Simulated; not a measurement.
# Cl10Pa2, PBE: a self-consistent calculation at fixed positions

Program: an electronic-structure code (development build), plane waves with its own PAW datasets. The cell matches entry 2310374 of the Crystallography Open Database, at 1.017 times its volume per atom.

## Input

Lengths are in Å, energies in eV and positions fractional. Keys for the starting density, mixing and convergence are left out.

```yaml
crystal:
  lattice:
    - [4.007953, 5.707687, 0.0]
    - [4.007953, -5.707687, 0.0]
    - [2.232837, 0.0, -8.106264]
  atoms:
    - { symbol: Cl, position: [0.2885, 0.7115, 0.75] }
    - { symbol: Cl, position: [0.7115, 0.2885, 0.25] }
    - { symbol: Cl, position: [0.3818, 0.2544, 0.6635] }
    - { symbol: Cl, position: [0.7456, 0.6182, 0.8365] }
    - { symbol: Cl, position: [0.6182, 0.7456, 0.3365] }
    - { symbol: Cl, position: [0.2544, 0.3818, 0.1635] }
    - { symbol: Cl, position: [0.1234, 0.8654, 0.4376] }
    - { symbol: Cl, position: [0.1346, 0.8766, 0.0624] }
    - { symbol: Cl, position: [0.8766, 0.1346, 0.5624] }
    - { symbol: Cl, position: [0.8654, 0.1234, 0.9376] }
    - { symbol: Pa, position: [0.0717, 0.9283, 0.75] }
    - { symbol: Pa, position: [0.9283, 0.0717, 0.25] }
kpoints:
  mp_grid: { grid: [3, 3, 3], shift: [0.0, 0.0, 0.0] }
magnetization:
  spin_polarized: false
scf:
  occupations: { method: fermi_dirac }
  lower_state_search: "off"
hamiltonian:
  pseudopotentials: { kind: paw }
  xc: pbe
basis:
  ecutwfc: 420
```

## Result

- Free energy: -38112.6837 eV per cell, -3176.0570 eV per atom (its zero depends on the PAW datasets)
- Energy extrapolated to zero smearing: -38112.6837 eV per cell
- Valence electrons: 96
- k-points at the start of the run: 10
- Spin: not polarised

Electrons near each atom are the smooth valence density's integral over a sphere (radii in Å: Cl 1.28, Pa 1.40). The spheres may overlap, only waves up to 11 Å⁻¹ are summed, and the values aren't ionic charges.

| Atom | Electrons |
|---|---|
| Cl 1 | 6.24 |
| Cl 2 | 6.24 |
| Cl 3 | 6.23 |
| Cl 4 | 6.23 |
| Cl 5 | 6.23 |
| Cl 6 | 6.23 |
| Cl 7 | 6.24 |
| Cl 8 | 6.24 |
| Cl 9 | 6.24 |
| Cl 10 | 6.24 |
| Pa 11 | 9.75 |
| Pa 12 | 9.75 |

Long-wave Fourier components of the smooth valence density, as its integral over the cell times exp(-iG·r), in electrons:

| h k l | d, Å | Re | Im |
|---|---|---|---|
| 0 1 0 | 6.399 | 22.3 | 0.00 |
| 1 0 0 | 6.399 | 22.3 | 0.00 |
| 1 -1 0 | 5.708 | 16.1 | 0.00 |
| 0 1 1 | 5.665 | -13.4 | 0.00 |
| 1 0 1 | 5.665 | 13.4 | 0.00 |
| 1 -1 1 | 4.667 | 12.7 | 0.00 |
| 1 -1 -1 | 4.667 | -12.7 | 0.00 |
| 0 1 -1 | 4.559 | 5.09 | 0.00 |
| 1 0 -1 | 4.559 | -5.09 | 0.00 |
| 0 0 2 | 4.053 | -19.0 | 0.00 |
| 1 1 0 | 3.864 | 28.5 | 0.00 |
| 0 1 2 | 3.825 | -11.4 | 0.00 |
| 1 0 2 | 3.825 | -11.4 | 0.00 |
| 1 -2 0 | 3.414 | -6.90 | 0.00 |

This state isn't known to be the ground state.
